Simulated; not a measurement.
# TlS2Cr, r2SCAN +U: a self-consistent calculation at fixed positions

Program: an electronic-structure code (development build), plane waves with its own PAW datasets. The cell is strained, with displaced atoms. It was generated, and needn't be a real material.

## Input

Lengths are in Å, energies in eV and positions fractional. Keys for the starting density, mixing and convergence are left out.

```yaml
crystal:
  lattice:
    - [3.674427, 0.00618, 0.048739]
    - [-1.831862, 3.040741, 0.005421]
    - [-1.734774, 1.082558, 7.20883]
  atoms:
    - { symbol: Tl, position: [0.182037, 0.860734, 0.494225] }
    - { symbol: S, position: [0.383783, 0.635443, 0.175808] }
    - { symbol: Cr, position: [0.977709, 0.987735, 0.999166] }
    - { symbol: S, position: [0.598247, 0.374275, 0.834195] }
kpoints:
  mp_grid: { grid: [6, 6, 3], shift: [0.5, 0.5, 0.5] }
magnetization:
  spin_polarized: true
scf:
  occupations: { method: fermi_dirac }
hamiltonian:
  pseudopotentials: { kind: paw }
  xc: r2scan
  hubbard:
    projectors: all-electron-ortho-atomic
    sites:
      - { species: Cr, l: d, u_eff: 4.45 }
      - { species: S, l: p, u_eff: 0.0 }
    v: [{ species: [Cr, S], l: [d, p], v: 1.5, r_cut: 2.853 }]
basis:
  ecutwfc: 500
```

## Result

- Free energy: -16654.9596 eV per cell, -4163.7399 eV per atom (its zero depends on the PAW datasets)
- Energy extrapolated to zero smearing: -16654.9562 eV per cell
- Valence electrons: 39
- k-points at the start of the run: 54
- Spin: collinear
- Total spin moment of the cell: about 3.0 μB

Electrons near each atom are the smooth valence density's integral over a sphere (radii in Å: Tl 1.40, S 1.32, Cr 1.40). The spheres may overlap, only waves up to 11 Å⁻¹ are summed, and the values aren't ionic charges. The spin moments are the program's own, from other spheres that don't overlap.

| Atom | Electrons | Spin moment, μB |
|---|---|---|
| Tl 1 | 11.19 | -0.01 |
| S 2 | 5.45 | -0.11 |
| Cr 3 | 13.37 | 2.90 |
| S 4 | 5.47 | -0.12 |

Long-wave Fourier components of the smooth valence density, as the integral over the cell of the density times exp(-iG·r), in electrons:

| h k l | d, Å | Re | Im |
|---|---|---|---|
| 0 0 1 | 7.220 | 6.48 | -0.50 |
| 0 0 2 | 3.610 | 14.7 | 0.92 |
| 1 0 0 | 3.131 | 8.01 | -5.51 |
| 1 -1 -1 | 3.103 | 8.12 | 6.34 |
| 1 -1 0 | 3.027 | 6.77 | -5.70 |
| 0 1 0 | 3.006 | 10.1 | 6.18 |
| 1 0 -1 | 2.997 | 7.55 | 7.76 |
| 0 1 1 | 2.945 | 6.67 | -4.74 |
| 1 0 1 | 2.763 | 1.69 | 6.87 |
| 1 -1 -2 | 2.702 | 1.84 | -5.49 |
| 0 1 -1 | 2.631 | 0.57 | -3.84 |
| 1 -1 1 | 2.559 | 14.1 | 6.04 |
| 0 1 2 | 2.514 | 15.0 | 4.97 |
| 1 0 -2 | 2.508 | 13.5 | -3.78 |

This state isn't known to be the ground state.
